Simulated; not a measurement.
# Ca4Mn4Bi8Pd, a composed functional: a self-consistent calculation at fixed positions

Program: an electronic-structure code (development build), plane waves with its own PAW datasets. The cell is a crystal's, with a point defect. It was generated, and needn't be a real material.

## Input

Lengths are in Å, energies in eV and positions fractional. Keys for the starting density, mixing and convergence are left out.

```yaml
crystal:
  lattice:
    - [9.061884, -0.268312, 0.031932]
    - [-0.134156, 4.577, -0.02054]
    - [4.570254, -0.184731, 11.044539]
  atoms:
    - { symbol: Ca, position: [0.140549, 0.492699, 0.72814] }
    - { symbol: Ca, position: [0.643122, 0.487365, 0.725012] }
    - { symbol: Ca, position: [0.097303, 0.992207, 0.288202] }
    - { symbol: Ca, position: [0.61006, 0.033691, 0.265138] }
    - { symbol: Mn, position: [5.0e-05, 0.017569, 0.008639] }
    - { symbol: Mn, position: [0.508057, 0.006201, 0.999273] }
    - { symbol: Mn, position: [0.245301, 0.482364, 0.006805] }
    - { symbol: Mn, position: [0.749606, 0.494922, 0.005827] }
    - { symbol: Bi, position: [0.246794, 0.011479, 0.503435] }
    - { symbol: Bi, position: [0.752922, 0.987006, 0.498206] }
    - { symbol: Bi, position: [0.997595, 0.506649, 0.501776] }
    - { symbol: Bi, position: [0.505474, 0.484991, 0.501308] }
    - { symbol: Bi, position: [0.415044, 0.510211, 0.158556] }
    - { symbol: Bi, position: [0.927731, 0.484296, 0.173609] }
    - { symbol: Bi, position: [0.310292, 0.01071, 0.842667] }
    - { symbol: Bi, position: [0.805773, 0.031863, 0.852102] }
    - { symbol: Pd, position: [0.449794, 0.026124, 0.605554] }
kpoints:
  mp_grid: { grid: [2, 4, 2], shift: [0.5, 0.5, 0.5] }
magnetization:
  spin_polarized: false
scf:
  occupations: { method: fermi_dirac }
  lower_state_search: "off"
hamiltonian:
  pseudopotentials: { kind: paw }
  xc:
    exchange: { pbe: { weight: 1.0, kappa: 1.259, mu: 0.2022 } }
    correlation: lyp
basis:
  ecutwfc: 420
```

## Result

- Free energy: -128691.4154 eV per cell, -7570.0833 eV per atom (its zero depends on the PAW datasets)
- Energy extrapolated to zero smearing: -128691.0108 eV per cell
- Valence electrons: 238
- k-points at the start of the run: 8
- Spin: not polarised

Electrons near each atom are the smooth valence density's integral over a sphere (radii in Å: Ca 1.40, Mn 1.40, Bi 1.40, Pd 1.40). The spheres may overlap, only waves up to 11 Å⁻¹ are summed, and the values aren't ionic charges.

| Atom | Electrons |
|---|---|
| Ca 1 | 8.40 |
| Ca 2 | 8.41 |
| Ca 3 | 8.43 |
| Ca 4 | 8.38 |
| Mn 5 | 14.09 |
| Mn 6 | 14.16 |
| Mn 7 | 14.11 |
| Mn 8 | 14.09 |
| Bi 9 | 13.01 |
| Bi 10 | 13.03 |
| Bi 11 | 12.94 |
| Bi 12 | 13.13 |
| Bi 13 | 12.95 |
| Bi 14 | 12.95 |
| Bi 15 | 13.01 |
| Bi 16 | 13.00 |
| Pd 17 | 17.81 |

Long-wave Fourier components of the smooth valence density, as its integral over the cell times exp(-iG·r), in electrons:

| h k l | d, Å | Re | Im |
|---|---|---|---|
| 0 0 1 | 11.028 | 12.4 | 8.06 |
| 1 0 1 | 8.392 | 14.8 | -7.91 |
| 1 0 0 | 8.353 | -14.4 | -4.00 |
| 1 0 2 | 5.725 | -10.3 | 15.3 |
| 1 0 -1 | 5.688 | 6.45 | 15.6 |
| 0 0 2 | 5.514 | 54.9 | -17.1 |
| 0 1 0 | 4.571 | 14.2 | -12.1 |
| 2 0 1 | 4.525 | -14.3 | -9.39 |
| 0 1 -1 | 4.236 | -13.0 | -19.7 |
| 0 1 1 | 4.210 | -6.95 | 13.9 |
| 2 0 2 | 4.196 | 12.1 | -21.3 |
| 2 0 0 | 4.176 | 8.08 | 10.4 |
| 1 -1 1 | 4.115 | 12.6 | 3.67 |
| 1 -1 0 | 4.099 | -13.8 | -5.63 |

This state isn't known to be the ground state.
